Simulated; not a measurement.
# Co2Na2O4, r2SCAN +U: a self-consistent calculation at fixed positions

Program: an electronic-structure code (development build), plane waves with its own PAW datasets. The cell is a known structure type with other elements put in, at an estimated volume. It was generated, and needn't be a real material.

## Input

Lengths are in Å, energies in eV and positions fractional. Keys for the starting density, mixing and convergence are left out.

```yaml
crystal:
  lattice:
    - [1.482816, 0.856107, 5.401519]
    - [-1.482816, 2.568311, 0.0]
    - [1.482816, 4.280515, -5.401519]
  atoms:
    - { symbol: Co, position: [0.0, 0.5, 0.5], spin: 2.1 }
    - { symbol: Co, position: [0.5, 0.5, 0.0], spin: -2.1 }
    - { symbol: Na, position: [0.0, 0.0, 0.0] }
    - { symbol: Na, position: [0.5, 0.0, 0.5] }
    - { symbol: O, position: [0.47, 0.235, 0.765] }
    - { symbol: O, position: [0.97, 0.235, 0.265] }
    - { symbol: O, position: [0.03, 0.765, 0.735] }
    - { symbol: O, position: [0.53, 0.765, 0.235] }
  symmetry: { detect: false, time_reversal: true }
kpoints:
  mp_grid: { grid: [4, 7, 4], shift: [0.0, 0.5, 0.5] }
magnetization:
  spin_polarized: true
scf:
  occupations: { method: fermi_dirac }
hamiltonian:
  pseudopotentials: { kind: paw }
  xc: r2scan
  hubbard:
    projectors: all-electron-ortho-atomic
    sites: [{ species: Co, l: d, u: 2.65, j: 0.41 }]
basis:
  ecutwfc: 500
```

## Result

- Free energy: -15514.5014 eV per cell, -1939.3127 eV per atom (its zero depends on the PAW datasets)
- Energy extrapolated to zero smearing: -15514.5014 eV per cell
- Valence electrons: 76
- k-points at the start of the run: 56
- Spin: collinear, with every site's spin moment under 0.01 μB

Electrons near each atom are the smooth valence density's integral over a sphere (radii in Å: Co 1.39, Na 1.40, O 0.95). The spheres may overlap, only waves up to 11 Å⁻¹ are summed, and the values aren't ionic charges.

| Atom | Electrons |
|---|---|
| Co 1 | 16.80 |
| Co 2 | 16.80 |
| Na 3 | 8.59 |
| Na 4 | 8.59 |
| O 5 | 5.68 |
| O 6 | 5.68 |
| O 7 | 5.68 |
| O 8 | 5.68 |

Long-wave Fourier components of the smooth valence density, as its integral over the cell times exp(-iG·r), in electrons:

| h k l | d, Å | Re | Im |
|---|---|---|---|
| 1 0 -1 | 5.402 | -20.5 | 0.00 |
| 2 0 -2 | 2.701 | 21.9 | 0.00 |
| 0 1 0 | 2.537 | -8.72 | 0.00 |
| 1 0 1 | 2.537 | -8.73 | 0.00 |
| 0 1 2 | 2.537 | -8.72 | 0.00 |
| 1 -1 -1 | 2.448 | 19.2 | 0.00 |
| 0 0 2 | 2.448 | 19.2 | 0.00 |
| 1 1 1 | 2.448 | 19.2 | 0.00 |
| 1 1 -1 | 2.169 | 44.1 | 0.00 |
| 2 0 0 | 2.169 | 44.2 | 0.00 |
| 1 -1 -3 | 2.169 | 44.1 | 0.00 |
| 2 1 0 | 2.013 | -3.01 | 0.00 |
| 1 0 -3 | 2.013 | -3.03 | 0.00 |
| 2 -1 -2 | 2.013 | -3.01 | 0.00 |

This state isn't known to be the ground state.
